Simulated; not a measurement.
# BSi2Ni6, a composed functional: a self-consistent calculation at fixed positions

Program: an electronic-structure code (development build), plane waves with its own PAW datasets. The cell matches entry 1511270 of the Crystallography Open Database, at 1.005 times its volume per atom.

## Input

Lengths are in Å, energies in eV and positions fractional. Keys for the starting density, mixing and convergence are left out.

```yaml
crystal:
  lattice:
    - [6.115219, 0.0, 0.0]
    - [-3.05761, 5.29594, 0.0]
    - [0.0, 0.0, 2.899846]
  atoms:
    - { symbol: B, position: [0.0, 0.0, 0.5] }
    - { symbol: Si, position: [0.3333, 0.6667, 0.0] }
    - { symbol: Si, position: [0.6667, 0.3333, 0.0] }
    - { symbol: Ni, position: [0.608, 0.0, 0.5] }
    - { symbol: Ni, position: [0.392, 0.392, 0.5] }
    - { symbol: Ni, position: [0.0, 0.608, 0.5] }
    - { symbol: Ni, position: [0.247, 0.0, 0.0] }
    - { symbol: Ni, position: [0.753, 0.753, 0.0] }
    - { symbol: Ni, position: [0.0, 0.247, 0.0] }
kpoints:
  mp_grid: { grid: [4, 4, 6], shift: [0.0, 0.0, 0.0] }
magnetization:
  spin_polarized: false
scf:
  occupations: { method: fermi_dirac }
  lower_state_search: "off"
hamiltonian:
  pseudopotentials: { kind: paw }
  xc: { exchange: rpbe, correlation: pbe }
basis:
  ecutwfc: 420
```

## Result

- Free energy: -36507.3118 eV per cell, -4056.3680 eV per atom (its zero depends on the PAW datasets)
- Energy extrapolated to zero smearing: -36507.2378 eV per cell
- Valence electrons: 119
- k-points at the start of the run: 28
- Spin: not polarised

Electrons near each atom are the smooth valence density's integral over a sphere (radii in Å: B 1.15, Si 1.40, Ni 1.38). The spheres may overlap, only waves up to 11 Å⁻¹ are summed, and the values aren't ionic charges.

| Atom | Electrons |
|---|---|
| B 1 | 3.00 |
| Si 2 | 3.97 |
| Si 3 | 3.97 |
| Ni 4 | 18.06 |
| Ni 5 | 18.06 |
| Ni 6 | 18.06 |
| Ni 7 | 18.20 |
| Ni 8 | 18.20 |
| Ni 9 | 18.20 |

Long-wave Fourier components of the smooth valence density, as its integral over the cell times exp(-iG·r), in electrons:

| h k l | d, Å | Re | Im |
|---|---|---|---|
| 0 1 0 | 5.296 | 7.50 | 0.00 |
| 1 0 0 | 5.296 | 7.50 | 0.00 |
| 1 -1 0 | 5.296 | 7.49 | 0.00 |
| 1 1 0 | 3.058 | -28.1 | 3.71 |
| 1 -2 0 | 3.058 | -28.1 | 3.71 |
| 2 -1 0 | 3.058 | -28.1 | -3.71 |
| 0 0 1 | 2.900 | 0.63 | 0.00 |
| 0 2 0 | 2.648 | 5.84 | 0.00 |
| 2 0 0 | 2.648 | 5.84 | 0.00 |
| 2 -2 0 | 2.648 | 5.84 | 0.00 |
| 0 1 1 | 2.543 | 18.3 | 0.00 |
| 0 1 -1 | 2.543 | 18.3 | 0.00 |
| 1 0 1 | 2.543 | 18.3 | 0.00 |
| 1 0 -1 | 2.543 | 18.3 | 0.00 |

This state isn't known to be the ground state.
